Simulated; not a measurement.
# Hg3Ge2S8Rb2, r2SCAN: a self-consistent calculation at fixed positions

Program: an electronic-structure code (development build), plane waves with its own PAW datasets. The cell is a known structure type with other elements put in, at an estimated volume. It was generated, and needn't be a real material.

## Input

Lengths are in Å, energies in eV and positions fractional. Keys for the starting density, mixing and convergence are left out.

```yaml
crystal:
  lattice:
    - [4.896575, 4.26682, 0.0]
    - [4.896575, -4.26682, 0.0]
    - [0.797401, 0.0, -9.831294]
  atoms:
    - { symbol: Hg, position: [0.63938, 0.36062, 0.5] }
    - { symbol: Hg, position: [0.15704, 0.84296, 0.5] }
    - { symbol: Hg, position: [0.47977, 0.52023, 0.0] }
    - { symbol: Ge, position: [0.10308, 0.42846, 0.27003] }
    - { symbol: Ge, position: [0.57154, 0.89692, 0.72997] }
    - { symbol: S, position: [0.226, 0.2706, 0.4598] }
    - { symbol: S, position: [0.7294, 0.774, 0.5402] }
    - { symbol: S, position: [0.248, 0.2766, 0.0777] }
    - { symbol: S, position: [0.7234, 0.752, 0.9223] }
    - { symbol: S, position: [0.7606, 0.3964, 0.2591] }
    - { symbol: S, position: [0.6036, 0.2394, 0.7409] }
    - { symbol: S, position: [0.1622, 0.7646, 0.2555] }
    - { symbol: S, position: [0.2354, 0.8378, 0.7445] }
    - { symbol: Rb, position: [0.6326, 0.936, 0.2286] }
    - { symbol: Rb, position: [0.064, 0.3674, 0.7714] }
kpoints:
  mp_grid: { grid: [3, 3, 2], shift: [0.0, 0.0, 0.5] }
magnetization:
  spin_polarized: false
scf:
  occupations: { method: fermi_dirac, width: 0.0786 }
  lower_state_search: "off"
hamiltonian:
  pseudopotentials: { kind: paw }
  xc: r2scan
basis:
  ecutwfc: 500
```

## Result

- Free energy: -63901.5485 eV per cell, -4260.1032 eV per atom (its zero depends on the PAW datasets)
- Energy extrapolated to zero smearing: -63901.5485 eV per cell
- Valence electrons: 154
- k-points at the start of the run: 6
- Spin: not polarised

Electrons near each atom are the smooth valence density's integral over a sphere (radii in Å: Hg 1.40, Ge 1.40, S 1.32, Rb 1.40). The spheres may overlap, only waves up to 11 Å⁻¹ are summed, and the values aren't ionic charges.

| Atom | Electrons |
|---|---|
| Hg 1 | 18.55 |
| Hg 2 | 18.53 |
| Hg 3 | 18.60 |
| Ge 4 | 13.23 |
| Ge 5 | 13.23 |
| S 6 | 5.32 |
| S 7 | 5.32 |
| S 8 | 5.34 |
| S 9 | 5.34 |
| S 10 | 5.34 |
| S 11 | 5.34 |
| S 12 | 5.31 |
| S 13 | 5.31 |
| Rb 14 | 7.48 |
| Rb 15 | 7.48 |

Long-wave Fourier components of the smooth valence density, as its integral over the cell times exp(-iG·r), in electrons:

| h k l | d, Å | Re | Im |
|---|---|---|---|
| 0 0 1 | 9.831 | -22.2 | 0.00 |
| 0 1 0 | 6.425 | -19.9 | 4.30 |
| 1 0 0 | 6.425 | -19.9 | -4.30 |
| 0 1 1 | 5.514 | -24.7 | 17.1 |
| 1 0 1 | 5.514 | -24.7 | -17.1 |
| 0 1 -1 | 5.252 | -6.47 | -15.6 |
| 1 0 -1 | 5.252 | -6.47 | 15.6 |
| 0 0 2 | 4.916 | 9.24 | 0.00 |
| 1 1 0 | 4.880 | 9.74 | 0.00 |
| 1 1 1 | 4.519 | -7.43 | 0.00 |
| 1 -1 0 | 4.267 | -4.01 | -1.75 |
| 1 1 -1 | 4.237 | -20.5 | 0.00 |
| 0 1 2 | 4.008 | -14.6 | -5.37 |
| 1 0 2 | 4.008 | -14.6 | 5.37 |

This state isn't known to be the ground state.
